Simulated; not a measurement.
# Se4Y4, r2SCAN: a self-consistent calculation at fixed positions

Program: an electronic-structure code (development build), plane waves with its own PAW datasets. The cell is disordered. It was generated, and needn't be a real material.

## Input

Lengths are in Å, energies in eV and positions fractional. Keys for the starting density, mixing and convergence are left out.

```yaml
crystal:
  lattice:
    - [5.310135, -0.420845, -0.357396]
    - [-0.295103, 5.983073, -0.361171]
    - [-0.29427, 0.914323, 6.713297]
  atoms:
    - { symbol: Se, position: [0.620418, 0.621632, 0.720599] }
    - { symbol: Se, position: [0.894573, 0.784286, 0.030423] }
    - { symbol: Se, position: [0.811556, 0.019854, 0.634842] }
    - { symbol: Se, position: [0.042169, 0.001583, 0.335756] }
    - { symbol: "Y", position: [0.913596, 0.300993, 0.980627] }
    - { symbol: "Y", position: [0.519879, 0.306548, 0.336547] }
    - { symbol: "Y", position: [0.084981, 0.55361, 0.543461] }
    - { symbol: "Y", position: [0.337929, 0.988426, 0.827332] }
kpoints:
  mp_grid: { grid: [4, 3, 3], shift: [0.5, 0.0, 0.0] }
magnetization:
  spin_polarized: false
scf:
  occupations: { method: fermi_dirac }
  lower_state_search: "off"
hamiltonian:
  pseudopotentials: { kind: paw }
  xc: r2scan
basis:
  ecutwfc: 500
```

## Result

- Free energy: -37355.5894 eV per cell, -4669.4487 eV per atom (its zero depends on the PAW datasets)
- Energy extrapolated to zero smearing: -37355.4744 eV per cell
- Valence electrons: 108
- k-points at the start of the run: 18
- Spin: not polarised

Electrons near each atom are the smooth valence density's integral over a sphere (radii in Å: Se 1.40, Y 1.40). The spheres may overlap, only waves up to 11 Å⁻¹ are summed, and the values aren't ionic charges.

| Atom | Electrons |
|---|---|
| Se 1 | 15.21 |
| Se 2 | 15.14 |
| Se 3 | 15.29 |
| Se 4 | 15.16 |
| Y 5 | 8.89 |
| Y 6 | 8.81 |
| Y 7 | 8.85 |
| Y 8 | 8.81 |

Long-wave Fourier components of the smooth valence density, as its integral over the cell times exp(-iG·r), in electrons:

| h k l | d, Å | Re | Im |
|---|---|---|---|
| 0 0 1 | 6.719 | -5.67 | 13.9 |
| 0 1 0 | 5.943 | 15.9 | 8.86 |
| 1 0 0 | 5.265 | 21.2 | 21.4 |
| 0 1 1 | 4.598 | -13.5 | 1.69 |
| 1 0 -1 | 4.389 | 16.9 | 17.3 |
| 0 1 -1 | 4.319 | 9.68 | 11.5 |
| 1 -1 0 | 4.188 | 23.8 | -5.56 |
| 1 0 1 | 3.936 | -8.31 | -9.23 |
| 1 -1 -1 | 3.788 | 12.4 | -5.97 |
| 1 1 0 | 3.733 | 10.4 | 4.98 |
| 0 0 2 | 3.360 | -2.28 | -1.54 |
| 1 -1 1 | 3.359 | -16.3 | -13.8 |
| 1 1 -1 | 3.319 | -23.8 | 1.58 |
| 1 1 1 | 3.210 | -0.92 | -16.0 |

This state isn't known to be the ground state.
